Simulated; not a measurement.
# Li3Cu2O4, PBEsol +U: a self-consistent calculation at fixed positions

Program: an electronic-structure code (development build), plane waves with its own PAW datasets. The cell is strained, with displaced atoms. It was generated, and needn't be a real material.

## Input

Lengths are in Å, energies in eV and positions fractional. Keys for the starting density, mixing and convergence are left out.

```yaml
crystal:
  lattice:
    - [0.010306, 2.774408, -0.085974]
    - [5.108773, -1.368755, 0.007832]
    - [-1.433082, 1.578177, -6.342257]
  atoms:
    - { symbol: Li, position: [0.013426, 0.503816, 0.50391] }
    - { symbol: Li, position: [0.361313, 0.589686, 0.865815] }
    - { symbol: Li, position: [0.635715, 0.406606, 0.127412] }
    - { symbol: Cu, position: [0.16181, 0.052009, 0.724923], spin: 1.0 }
    - { symbol: Cu, position: [0.833681, 0.947214, 0.26978], spin: 1.0 }
    - { symbol: O, position: [0.570471, 0.794209, 0.648607] }
    - { symbol: O, position: [0.439394, 0.207648, 0.341748] }
    - { symbol: O, position: [0.258952, 0.684291, 0.176878] }
    - { symbol: O, position: [0.742577, 0.314176, 0.819036] }
kpoints:
  mp_grid: { grid: [7, 4, 3], shift: [0.0, 0.5, 0.0] }
magnetization:
  spin_polarized: true
scf:
  occupations: { method: fermi_dirac }
hamiltonian:
  pseudopotentials: { kind: paw }
  xc: pbesol
  hubbard:
    projectors: all-electron-ortho-atomic
    sites:
      - { species: Cu, l: d, u_eff: 4.58 }
      - { species: O, l: p, u_eff: 0.0 }
    v: [{ species: [Cu, O], l: [d, p], v: 1.48, r_cut: 2.232 }]
basis:
  ecutwfc: 420
```

## Result

- Free energy: -16029.9978 eV per cell, -1781.1109 eV per atom (its zero depends on the PAW datasets)
- Energy extrapolated to zero smearing: -16029.9636 eV per cell
- Valence electrons: 71
- k-points at the start of the run: 42
- Spin: collinear
- Total spin moment of the cell: about 1.0 μB

Electrons near each atom are the smooth valence density's integral over a sphere (radii in Å: Li 1.40, Cu 1.40, O 0.95). The spheres may overlap, only waves up to 11 Å⁻¹ are summed, and the values aren't ionic charges. The spin moments are the program's own, from other spheres that don't overlap.

| Atom | Electrons | Spin moment, μB |
|---|---|---|
| Li 1 | 3.02 | 0.01 |
| Li 2 | 3.86 | 0.00 |
| Li 3 | 3.92 | 0.00 |
| Cu 4 | 19.29 | 0.37 |
| Cu 5 | 19.27 | 0.34 |
| O 6 | 5.63 | 0.06 |
| O 7 | 5.62 | 0.05 |
| O 8 | 5.63 | 0.06 |
| O 9 | 5.64 | 0.06 |

Long-wave Fourier components of the smooth valence density, as its integral over the cell times exp(-iG·r), in electrons:

| h k l | d, Å | Re | Im |
|---|---|---|---|
| 0 0 1 | 6.300 | -5.59 | -0.08 |
| 0 1 0 | 4.993 | 24.2 | 0.05 |
| 0 1 -1 | 4.404 | -17.3 | 0.05 |
| 0 1 1 | 3.556 | 0.99 | -0.24 |
| 0 0 2 | 3.150 | -35.6 | -1.39 |
| 0 1 -2 | 2.970 | -36.0 | 1.29 |
| 1 -1 1 | 2.662 | 6.71 | 0.18 |
| 1 0 1 | 2.626 | 13.8 | 0.79 |
| 1 0 0 | 2.624 | 5.45 | 0.27 |
| 1 -1 0 | 2.539 | 13.1 | 0.38 |
| 0 2 -1 | 2.515 | -12.0 | -0.04 |
| 0 2 0 | 2.496 | 12.0 | 0.08 |
| 0 1 2 | 2.437 | -15.8 | -0.33 |
| 1 -1 2 | 2.373 | -15.1 | -0.67 |

This state isn't known to be the ground state.
